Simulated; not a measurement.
# Sn2P2O6H2, r2SCAN: a self-consistent calculation at fixed positions

Program: an electronic-structure code (development build), plane waves with its own PAW datasets. The cell is a known structure type with other elements put in, at an estimated volume, with no exact symmetry. It was generated, and needn't be a real material.

## Input

Lengths are in Å, energies in eV and positions fractional. Keys for the starting density, mixing and convergence are left out.

```yaml
crystal:
  lattice:
    - [4.64969144, -0.18984154, 4.20774408]
    - [3.55914222, -6.25238289, 0.24983291]
    - [2.31974649, 0.10454118, -4.11865854]
  atoms:
    - { symbol: Sn, position: [0.761188, 0.27172, 0.825787] }
    - { symbol: Sn, position: [0.029627, 0.726296, 0.58052] }
    - { symbol: P, position: [0.340395, 0.295445, 0.211396] }
    - { symbol: P, position: [0.656537, 0.724078, 0.031879] }
    - { symbol: O, position: [0.573677, 0.156855, 0.196523] }
    - { symbol: O, position: [0.792124, 0.835063, 0.839973] }
    - { symbol: O, position: [0.140624, 0.450146, 0.998572] }
    - { symbol: O, position: [0.599694, 0.567036, 0.911601] }
    - { symbol: O, position: [0.375607, 0.404989, 0.444907] }
    - { symbol: O, position: [0.79958, 0.600225, 0.348061] }
    - { symbol: H, position: [0.255573, 0.148667, 0.379009] }
    - { symbol: H, position: [0.420282, 0.854714, 0.97849] }
kpoints:
  mp_grid: { grid: [4, 3, 4], shift: [0.0, 0.5, 0.5] }
magnetization:
  spin_polarized: false
scf:
  occupations: { method: fermi_dirac }
  lower_state_search: "off"
hamiltonian:
  pseudopotentials: { kind: paw }
  xc: r2scan
basis:
  ecutwfc: 500
```

## Result

- Free energy: -17038.1986 eV per cell, -1419.8499 eV per atom (its zero depends on the PAW datasets)
- Energy extrapolated to zero smearing: -17038.1986 eV per cell
- Valence electrons: 76
- k-points at the start of the run: 24
- Spin: not polarised

Electrons near each atom are the smooth valence density's integral over a sphere (radii in Å: Sn 1.40, P 1.39, O 0.95, H 0.66). The spheres may overlap, only waves up to 11 Å⁻¹ are summed, and the values aren't ionic charges.

| Atom | Electrons |
|---|---|
| Sn 1 | 11.96 |
| Sn 2 | 12.06 |
| P 3 | 10.99 |
| P 4 | 8.97 |
| O 5 | 6.02 |
| O 6 | 5.79 |
| O 7 | 6.24 |
| O 8 | 6.00 |
| O 9 | 5.94 |
| O 10 | 6.02 |
| H 11 | 0.72 |
| H 12 | 0.85 |

Long-wave Fourier components of the smooth valence density, as its integral over the cell times exp(-iG·r), in electrons:

| h k l | d, Å | Re | Im |
|---|---|---|---|
| 0 1 0 | 6.199 | -17.7 | 0.91 |
| 1 1 0 | 5.599 | -4.02 | 17.9 |
| 1 0 0 | 5.369 | 0.62 | 15.8 |
| 0 0 1 | 4.366 | 5.54 | 6.49 |
| 0 1 1 | 4.275 | -6.02 | -7.59 |
| 1 0 -1 | 4.141 | 1.94 | 0.41 |
| 1 1 -1 | 3.551 | -2.02 | -22.9 |
| 1 2 0 | 3.510 | 1.36 | -8.80 |
| 1 -1 -1 | 3.345 | 0.28 | 18.1 |
| 1 1 1 | 3.344 | 1.04 | 1.33 |
| 1 -1 0 | 3.342 | 1.55 | -9.89 |
| 0 1 -1 | 3.127 | 5.21 | -7.39 |
| 0 2 0 | 3.099 | -13.5 | -0.95 |
| 2 1 0 | 3.055 | 5.30 | 11.5 |

This state isn't known to be the ground state.
